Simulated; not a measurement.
# K2Al2Si2O8, PBE: a self-consistent calculation at fixed positions

Program: an electronic-structure code (development build), plane waves with its own PAW datasets. The cell is a slab in vacuum. It was generated, and needn't be a real material.

## Input

Lengths are in Å, energies in eV and positions fractional. Keys for the starting density, mixing and convergence are left out.

```yaml
crystal:
  lattice:
    - [4.90615, 0.0, 0.0]
    - [2.504491, 4.52542, 0.0]
    - [0.0, 0.0, 25.17638902]
  atoms:
    - { symbol: K, position: [0.996143, 0.017387, 0.46727772] }
    - { symbol: K, position: [0.037451, 0.004089, 0.63884742] }
    - { symbol: Al, position: [0.343172, 0.324112, 0.40030043] }
    - { symbol: Al, position: [0.695923, 0.685476, 0.57091771] }
    - { symbol: Si, position: [0.355858, 0.345671, 0.53375381] }
    - { symbol: Si, position: [0.676012, 0.668937, 0.35997786] }
    - { symbol: O, position: [0.637965, 0.392364, 0.38312673] }
    - { symbol: O, position: [0.989761, 0.631606, 0.37943939] }
    - { symbol: O, position: [0.406333, 0.986684, 0.3805575] }
    - { symbol: O, position: [0.030319, 0.59361, 0.55313708] }
    - { symbol: O, position: [0.643049, 0.37624, 0.55086091] }
    - { symbol: O, position: [0.430887, 0.997209, 0.55390302] }
    - { symbol: O, position: [0.335903, 0.351979, 0.46888785] }
    - { symbol: O, position: [0.700002, 0.688705, 0.64002214] }
kpoints:
  mp_grid: { grid: [4, 4, 1], shift: [0.0, 0.5, 0.0] }
magnetization:
  spin_polarized: false
scf:
  occupations: { method: fermi_dirac }
hamiltonian:
  pseudopotentials: { kind: paw }
  xc: pbe
basis:
  ecutwfc: 420
efield:
  axis: 3
  dipole_correction: true
```

## Result

- Free energy: -9973.1461 eV per cell, -712.3676 eV per atom (its zero depends on the PAW datasets)
- Energy extrapolated to zero smearing: -9973.0232 eV per cell
- Valence electrons: 80
- k-points at the start of the run: 8
- Spin: not polarised

Electrons near each atom are the smooth valence density's integral over a sphere (radii in Å: K 1.40, Al 1.40, Si 1.40, O 0.95). The spheres may overlap, only waves up to 11 Å⁻¹ are summed, and the values aren't ionic charges.

| Atom | Electrons |
|---|---|
| K 1 | 7.85 |
| K 2 | 7.82 |
| Al 3 | 4.84 |
| Al 4 | 6.16 |
| Si 5 | 7.50 |
| Si 6 | 6.48 |
| O 7 | 5.89 |
| O 8 | 5.94 |
| O 9 | 5.91 |
| O 10 | 6.06 |
| O 11 | 5.94 |
| O 12 | 5.93 |
| O 13 | 5.92 |
| O 14 | 5.58 |

Long-wave Fourier components of the smooth valence density, as the integral over the cell of the density times exp(-iG·r), in electrons:

| h k l | d, Å | Re | Im |
|---|---|---|---|
| 0 0 1 | 25.176 | -65.6 | -0.53 |
| 0 0 2 | 12.588 | 31.4 | 0.66 |
| 0 0 3 | 8.392 | 2.45 | 0.43 |
| 0 0 4 | 6.294 | -18.8 | -3.65 |
| 0 0 5 | 5.035 | 14.6 | 8.80 |
| 0 1 0 | 4.525 | -0.68 | 0.38 |
| 0 1 1 | 4.454 | -2.35 | 6.21 |
| 0 1 -1 | 4.454 | 4.43 | -1.92 |
| 1 1 0 | 4.334 | -2.63 | -0.20 |
| 1 0 0 | 4.293 | -0.16 | 2.00 |
| 1 1 1 | 4.271 | 5.36 | -0.10 |
| 1 1 -1 | 4.271 | -1.79 | -4.10 |
| 0 1 2 | 4.259 | 3.30 | -11.9 |
| 0 1 -2 | 4.259 | -6.60 | -3.30 |

This state isn't known to be the ground state.
